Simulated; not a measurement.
# NiCr2S4, r2SCAN +U: a self-consistent calculation at fixed positions

Program: an electronic-structure code (development build), plane waves with its own PAW datasets. The cell matches entry 1008079 of the Crystallography Open Database, at 1.004 times its volume per atom.

## Input

Lengths are in Å, energies in eV and positions fractional. Keys for the starting density, mixing and convergence are left out.

```yaml
crystal:
  lattice:
    - [-3.07599543, 1.71218501, 5.57617604]
    - [2.87159459, -1.71218501, 5.57617604]
    - [3.07599543, 1.71218501, -5.57617604]
  atoms:
    - { symbol: Ni, position: [0.5, 0.5, 0.0] }
    - { symbol: Cr, position: [0.242, 0.2513, 0.0093] }
    - { symbol: Cr, position: [0.758, 0.7487, 0.9907] }
    - { symbol: S, position: [0.87, 0.218, 0.348] }
    - { symbol: S, position: [0.13, 0.782, 0.652] }
    - { symbol: S, position: [0.381, 0.704, 0.323] }
    - { symbol: S, position: [0.619, 0.296, 0.677] }
kpoints:
  mp_grid: { grid: [6, 4, 6], shift: [0.0, 0.5, 0.0] }
magnetization:
  spin_polarized: true
scf:
  occupations: { method: fermi_dirac }
hamiltonian:
  pseudopotentials: { kind: paw }
  xc: r2scan
  hubbard:
    projectors: all-electron-ortho-atomic
    sites:
      - { species: Cr, l: d, u_eff: 6.94 }
      - { species: Ni, l: d, u_eff: 1.14 }
basis:
  ecutwfc: 500
```

## Result

- Free energy: -16232.4119 eV per cell, -2318.9160 eV per atom (its zero depends on the PAW datasets)
- Energy extrapolated to zero smearing: -16232.4069 eV per cell
- Valence electrons: 70
- k-points at the start of the run: 72
- Spin: collinear
- Total spin moment of the cell: about 8.0 μB

Electrons near each atom are the smooth valence density's integral over a sphere (radii in Å: Ni 1.38, Cr 1.40, S 1.32). The spheres may overlap, only waves up to 11 Å⁻¹ are summed, and the values aren't ionic charges. The spin moments are the program's own, from other spheres that don't overlap.

| Atom | Electrons | Spin moment, μB |
|---|---|---|
| Ni 1 | 17.58 | 1.36 |
| Cr 2 | 13.36 | 3.36 |
| Cr 3 | 13.36 | 3.36 |
| S 4 | 5.53 | -0.11 |
| S 5 | 5.53 | -0.11 |
| S 6 | 5.48 | -0.28 |
| S 7 | 5.48 | -0.28 |

Long-wave Fourier components of the smooth valence density, as its integral over the cell times exp(-iG·r), in electrons:

| h k l | d, Å | Re | Im |
|---|---|---|---|
| 1 1 -1 | 5.576 | -7.70 | 0.00 |
| 1 0 -1 | 5.288 | -13.9 | 0.00 |
| 0 1 0 | 5.208 | -17.1 | 0.00 |
| 0 1 -1 | 3.273 | -13.3 | 0.00 |
| 1 0 0 | 3.273 | -13.3 | 0.00 |
| 2 1 -2 | 3.179 | -15.8 | 0.00 |
| 1 2 -1 | 3.127 | -15.5 | 0.00 |
| 1 -1 -1 | 2.973 | 27.0 | 0.00 |
| 0 0 1 | 2.967 | 26.7 | 0.00 |
| 1 -1 0 | 2.967 | 26.7 | 0.00 |
| 2 2 -2 | 2.788 | 21.3 | 0.00 |
| 2 0 -2 | 2.644 | 2.99 | 0.00 |
| 1 1 -2 | 2.630 | -11.1 | 0.00 |
| 2 0 -1 | 2.630 | -11.1 | 0.00 |

This state isn't known to be the ground state.
